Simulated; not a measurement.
# Hf4, r2SCAN: a self-consistent calculation at fixed positions

Program: an electronic-structure code (development build), plane waves with its own PAW datasets. The cell is strained, with displaced atoms. It was generated, and needn't be a real material.

## Input

Lengths are in Å, energies in eV and positions fractional. Keys for the starting density, mixing and convergence are left out.

```yaml
crystal:
  lattice:
    - [4.825404, 2.665305, 0.164393]
    - [-1.659316, 2.753375, 0.005981]
    - [1.708209, 2.792518, 4.984289]
  atoms:
    - { symbol: Hf, position: [0.998529, 0.350593, 0.241663] }
    - { symbol: Hf, position: [0.577408, 0.813355, 0.239888] }
    - { symbol: Hf, position: [0.436744, 0.06029, 0.777624] }
    - { symbol: Hf, position: [0.965856, 0.611738, 0.801523] }
kpoints:
  mp_grid: { grid: [4, 6, 4], shift: [0.0, 0.5, 0.0] }
magnetization:
  spin_polarized: false
scf:
  occupations: { method: fermi_dirac, width: 0.0117 }
  lower_state_search: "off"
hamiltonian:
  pseudopotentials: { kind: paw }
  xc: r2scan
basis:
  ecutwfc: 500
```

## Result

- Free energy: -62930.6352 eV per cell, -15732.6588 eV per atom (its zero depends on the PAW datasets)
- Energy extrapolated to zero smearing: -62930.6340 eV per cell
- Valence electrons: 104
- k-points at the start of the run: 48
- Spin: not polarised

Electrons near each atom are the smooth valence density's integral over a sphere (radii in Å: Hf 1.40). The spheres may overlap, only waves up to 11 Å⁻¹ are summed, and the values aren't ionic charges.

| Atom | Electrons |
|---|---|
| Hf 1 | 24.25 |
| Hf 2 | 24.19 |
| Hf 3 | 24.06 |
| Hf 4 | 24.24 |

Long-wave Fourier components of the smooth valence density, as its integral over the cell times exp(-iG·r), in electrons:

| h k l | d, Å | Re | Im |
|---|---|---|---|
| 1 0 1 | 4.924 | 17.8 | -1.47 |
| 0 0 1 | 4.892 | 13.4 | -1.43 |
| 1 0 0 | 4.676 | 3.71 | 6.59 |
| 0 1 1 | 3.057 | -4.02 | 9.73 |
| 0 1 0 | 3.047 | -0.77 | 6.86 |
| 1 0 2 | 2.883 | 0.52 | 0.05 |
| 1 -1 0 | 2.821 | -30.6 | 5.05 |
| 2 0 1 | 2.751 | -23.1 | 3.22 |
| 1 0 -1 | 2.734 | -8.25 | 2.10 |
| 1 1 1 | 2.729 | -39.1 | -6.54 |
| 1 -1 1 | 2.472 | 43.3 | -15.5 |
| 2 0 2 | 2.462 | -52.7 | 6.12 |
| 0 0 2 | 2.446 | -55.3 | 10.6 |
| 1 1 2 | 2.420 | 37.4 | 5.42 |

This state isn't known to be the ground state.
